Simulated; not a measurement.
# Mg2Cu4Ge2S8Se, PBE: a self-consistent calculation at fixed positions

Program: an electronic-structure code (development build), plane waves with its own PAW datasets. The cell is a crystal's, with a point defect. It was generated, and needn't be a real material.

## Input

Lengths are in Å, energies in eV and positions fractional. Keys for the starting density, mixing and convergence are left out.

```yaml
crystal:
  lattice:
    - [8.001545, -0.13352, 0.204202]
    - [-0.113889, 6.99198, -0.086714]
    - [0.166426, -0.082854, 6.404279]
  atoms:
    - { symbol: Mg, position: [0.003947, 0.648859, 0.519809] }
    - { symbol: Mg, position: [0.494423, 0.327618, 0.006848] }
    - { symbol: Cu, position: [0.238707, 0.17963, 0.506575] }
    - { symbol: Cu, position: [0.24668, 0.831522, 0.993041] }
    - { symbol: Cu, position: [0.756857, 0.184097, 0.494765] }
    - { symbol: Cu, position: [0.749064, 0.823226, 0.008623] }
    - { symbol: Ge, position: [0.005707, 0.32672, 0.006837] }
    - { symbol: Ge, position: [0.511078, 0.673179, 0.496925] }
    - { symbol: S, position: [0.239437, 0.161162, 0.119831] }
    - { symbol: S, position: [0.264023, 0.840469, 0.641473] }
    - { symbol: S, position: [0.764132, 0.157312, 0.134266] }
    - { symbol: S, position: [0.734449, 0.853836, 0.631403] }
    - { symbol: S, position: [0.98571, 0.310753, 0.640289] }
    - { symbol: S, position: [0.490015, 0.695908, 0.155569] }
    - { symbol: S, position: [0.989376, 0.652976, 0.111321] }
    - { symbol: S, position: [0.511676, 0.357327, 0.606161] }
    - { symbol: Se, position: [0.985938, 0.971489, 0.259596] }
kpoints:
  mp_grid: { grid: [3, 3, 3], shift: [0.0, 0.5, 0.0] }
magnetization:
  spin_polarized: false
scf:
  occupations: { method: fermi_dirac }
  lower_state_search: "off"
hamiltonian:
  pseudopotentials: { kind: paw }
  xc: pbe
basis:
  ecutwfc: 420
```

## Result

- Free energy: -51628.5745 eV per cell, -3036.9750 eV per atom (its zero depends on the PAW datasets)
- Energy extrapolated to zero smearing: -51628.5071 eV per cell
- Valence electrons: 188
- k-points at the start of the run: 14
- Spin: not polarised

Electrons near each atom are the smooth valence density's integral over a sphere (radii in Å: Mg 1.40, Cu 1.40, Ge 1.40, S 1.32, Se 1.40). The spheres may overlap, only waves up to 11 Å⁻¹ are summed, and the values aren't ionic charges.

| Atom | Electrons |
|---|---|
| Mg 1 | 8.85 |
| Mg 2 | 8.85 |
| Cu 3 | 18.32 |
| Cu 4 | 18.48 |
| Cu 5 | 18.64 |
| Cu 6 | 18.45 |
| Ge 7 | 12.97 |
| Ge 8 | 13.00 |
| S 9 | 5.43 |
| S 10 | 5.33 |
| S 11 | 5.45 |
| S 12 | 5.32 |
| S 13 | 5.44 |
| S 14 | 5.39 |
| S 15 | 5.42 |
| S 16 | 5.33 |
| Se 17 | 15.10 |

Long-wave Fourier components of the smooth valence density, as its integral over the cell times exp(-iG·r), in electrons:

| h k l | d, Å | Re | Im |
|---|---|---|---|
| 1 0 0 | 7.990 | 17.1 | 2.08 |
| 0 1 0 | 6.987 | 26.3 | 1.02 |
| 0 0 1 | 6.397 | -0.97 | -14.5 |
| 1 -1 0 | 5.345 | 14.2 | 8.51 |
| 1 1 0 | 5.179 | 12.5 | -8.43 |
| 1 0 1 | 5.122 | 11.1 | -14.5 |
| 1 0 -1 | 4.874 | 2.78 | 9.53 |
| 0 1 -1 | 4.776 | 0.75 | 39.3 |
| 0 1 1 | 4.663 | 3.94 | 13.3 |
| 1 -1 1 | 4.212 | -2.07 | -16.8 |
| 1 1 1 | 4.055 | -2.30 | -9.14 |
| 1 -1 -1 | 4.000 | -4.78 | 11.0 |
| 1 1 -1 | 3.995 | -9.74 | 14.3 |
| 2 0 0 | 3.995 | -14.5 | -0.47 |

This state isn't known to be the ground state.
